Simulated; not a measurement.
# Ru8Ge4Rb2, a composed functional: a self-consistent calculation at fixed positions

Program: an electronic-structure code (development build), plane waves with its own PAW datasets. The cell is a known structure type with other elements put in, at an estimated volume. It was generated, and needn't be a real material.

## Input

Lengths are in Å, energies in eV and positions fractional. Keys for the starting density, mixing and convergence are left out.

```yaml
crystal:
  lattice:
    - [-4.04589688, 4.04589688, 3.78885213]
    - [4.04589688, -4.04589688, 3.78885213]
    - [4.04589688, 4.04589688, -3.78885213]
  atoms:
    - { symbol: Ru, position: [0.98644, 0.48644, 0.80394] }
    - { symbol: Ru, position: [0.48644, 0.6825, 0.5] }
    - { symbol: Ru, position: [0.6825, 0.1825, 0.19606] }
    - { symbol: Ru, position: [0.1825, 0.98644, 0.5] }
    - { symbol: Ru, position: [0.51356, 0.3175, 0.5] }
    - { symbol: Ru, position: [0.01356, 0.51356, 0.19606] }
    - { symbol: Ru, position: [0.8175, 0.01356, 0.5] }
    - { symbol: Ru, position: [0.3175, 0.8175, 0.80394] }
    - { symbol: Ge, position: [0.641, 0.141, 0.782] }
    - { symbol: Ge, position: [0.141, 0.359, 0.5] }
    - { symbol: Ge, position: [0.359, 0.859, 0.218] }
    - { symbol: Ge, position: [0.859, 0.641, 0.5] }
    - { symbol: Rb, position: [0.25, 0.25, 0.0] }
    - { symbol: Rb, position: [0.75, 0.75, 0.0] }
kpoints:
  mp_grid: { grid: [3, 3, 3], shift: [0.5, 0.5, 0.5] }
magnetization:
  spin_polarized: false
scf:
  occupations: { method: fermi_dirac }
  lower_state_search: "off"
hamiltonian:
  pseudopotentials: { kind: paw }
  xc: { exchange: { rpbe: 0.12, pbe: 0.88 }, correlation: pbesol }
basis:
  ecutwfc: 420
```

## Result

- Free energy: -70855.2059 eV per cell, -5061.0861 eV per atom (its zero depends on the PAW datasets)
- Energy extrapolated to zero smearing: -70854.9745 eV per cell
- Valence electrons: 202
- k-points at the start of the run: 6
- Spin: not polarised

Electrons near each atom are the smooth valence density's integral over a sphere (radii in Å: Ru 1.40, Ge 1.40, Rb 1.40). The spheres may overlap, only waves up to 11 Å⁻¹ are summed, and the values aren't ionic charges.

| Atom | Electrons |
|---|---|
| Ru 1 | 15.29 |
| Ru 2 | 15.29 |
| Ru 3 | 15.29 |
| Ru 4 | 15.29 |
| Ru 5 | 15.29 |
| Ru 6 | 15.29 |
| Ru 7 | 15.29 |
| Ru 8 | 15.29 |
| Ge 9 | 13.21 |
| Ge 10 | 13.21 |
| Ge 11 | 13.21 |
| Ge 12 | 13.21 |
| Rb 13 | 7.65 |
| Rb 14 | 7.65 |

Long-wave Fourier components of the smooth valence density, as its integral over the cell times exp(-iG·r), in electrons:

| h k l | d, Å | Re | Im |
|---|---|---|---|
| 0 0 1 | 5.722 | -42.6 | 0.00 |
| 1 -1 0 | 5.722 | -42.6 | 0.00 |
| 1 -1 1 | 4.046 | -29.5 | 0.00 |
| 1 -1 -1 | 4.046 | -29.5 | 0.00 |
| 1 1 -1 | 3.789 | -12.5 | 0.00 |
| 0 1 1 | 3.265 | -1.70 | 0.00 |
| 0 1 -2 | 3.265 | 1.70 | 0.00 |
| 1 0 1 | 3.265 | 1.70 | 0.00 |
| 1 0 -2 | 3.265 | -1.70 | 0.00 |
| 1 -2 0 | 3.265 | 1.70 | 0.00 |
| 1 -2 1 | 3.265 | -1.70 | 0.00 |
| 2 -1 0 | 3.265 | -1.70 | 0.00 |
| 2 -1 -1 | 3.265 | 1.70 | 0.00 |
| 0 2 -1 | 3.159 | -11.7 | 0.00 |

This state isn't known to be the ground state.
